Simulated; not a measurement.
# Ag4Yb2Au4P6, PBE: a self-consistent calculation at fixed positions

Program: an electronic-structure code (development build), plane waves with its own PAW datasets. The cell is a stack of two films. It was generated, and needn't be a real material.

## Input

Lengths are in Å, energies in eV and positions fractional. Keys for the starting density, mixing and convergence are left out.

```yaml
crystal:
  lattice:
    - [4.636767, 0.091856, -0.050064]
    - [2.184838, 5.346508, -0.019096]
    - [-0.145025, 0.008173, 12.84776]
  atoms:
    - { symbol: Ag, position: [0.100637, 0.951275, 0.090273] }
    - { symbol: Ag, position: [0.939653, 0.292474, 0.241248] }
    - { symbol: Ag, position: [0.540668, 0.095931, 0.304156] }
    - { symbol: Ag, position: [0.708151, 0.753632, 0.14401] }
    - { symbol: Yb, position: [0.299148, 0.569357, 0.350174] }
    - { symbol: Yb, position: [0.338982, 0.473938, 0.042244] }
    - { symbol: Au, position: [0.063209, 0.45023, 0.646138] }
    - { symbol: Au, position: [0.060088, 0.458832, 0.871934] }
    - { symbol: Au, position: [0.579211, 0.692716, 0.490389] }
    - { symbol: Au, position: [0.580674, 0.211028, 0.493383] }
    - { symbol: P, position: [0.604392, 0.128828, 0.76185] }
    - { symbol: P, position: [0.535303, 0.772447, 0.762845] }
    - { symbol: P, position: [0.890418, 0.125622, 0.887096] }
    - { symbol: P, position: [0.252508, 0.767587, 0.888729] }
    - { symbol: P, position: [0.233145, 0.779577, 0.625624] }
    - { symbol: P, position: [0.890825, 0.103171, 0.628193] }
kpoints:
  mp_grid: { grid: [4, 4, 2], shift: [0.5, 0.5, 0.5] }
magnetization:
  spin_polarized: false
scf:
  occupations: { method: fermi_dirac }
  lower_state_search: "off"
hamiltonian:
  pseudopotentials: { kind: paw }
  xc: pbe
basis:
  ecutwfc: 420
```

## Result

- Free energy: -115080.3809 eV per cell, -7192.5238 eV per atom (its zero depends on the PAW datasets)
- Energy extrapolated to zero smearing: -115080.2283 eV per cell
- Valence electrons: 230
- k-points at the start of the run: 16
- Spin: not polarised

Electrons near each atom are the smooth valence density's integral over a sphere (radii in Å: Ag 1.40, Yb 1.40, Au 1.40, P 1.39). The spheres may overlap, only waves up to 11 Å⁻¹ are summed, and the values aren't ionic charges.

| Atom | Electrons |
|---|---|
| Ag 1 | 18.21 |
| Ag 2 | 18.14 |
| Ag 3 | 18.25 |
| Ag 4 | 18.15 |
| Yb 5 | 22.29 |
| Yb 6 | 22.28 |
| Au 7 | 17.97 |
| Au 8 | 18.15 |
| Au 9 | 18.04 |
| Au 10 | 18.16 |
| P 11 | 5.06 |
| P 12 | 4.97 |
| P 13 | 5.14 |
| P 14 | 5.28 |
| P 15 | 5.42 |
| P 16 | 5.64 |

Long-wave Fourier components of the smooth valence density, as its integral over the cell times exp(-iG·r), in electrons:

| h k l | d, Å | Re | Im |
|---|---|---|---|
| 0 0 1 | 12.845 | -3.26 | -37.2 |
| 0 0 2 | 6.423 | 6.69 | -8.54 |
| 0 1 0 | 5.302 | -37.2 | -4.73 |
| 0 1 1 | 4.904 | 2.06 | -3.48 |
| 0 1 -1 | 4.898 | -1.50 | 21.0 |
| 0 0 3 | 4.282 | -0.08 | -4.02 |
| 1 0 0 | 4.257 | -7.35 | -16.2 |
| 1 1 0 | 4.240 | -5.08 | 21.9 |
| 0 1 2 | 4.093 | 2.36 | 1.42 |
| 0 1 -2 | 4.085 | -22.6 | 27.9 |
| 1 0 -1 | 4.066 | 28.2 | -41.9 |
| 1 1 -1 | 4.050 | -0.96 | 14.5 |
| 1 0 1 | 4.016 | 37.8 | 4.95 |
| 1 1 1 | 4.003 | 7.19 | -17.9 |

This state isn't known to be the ground state.
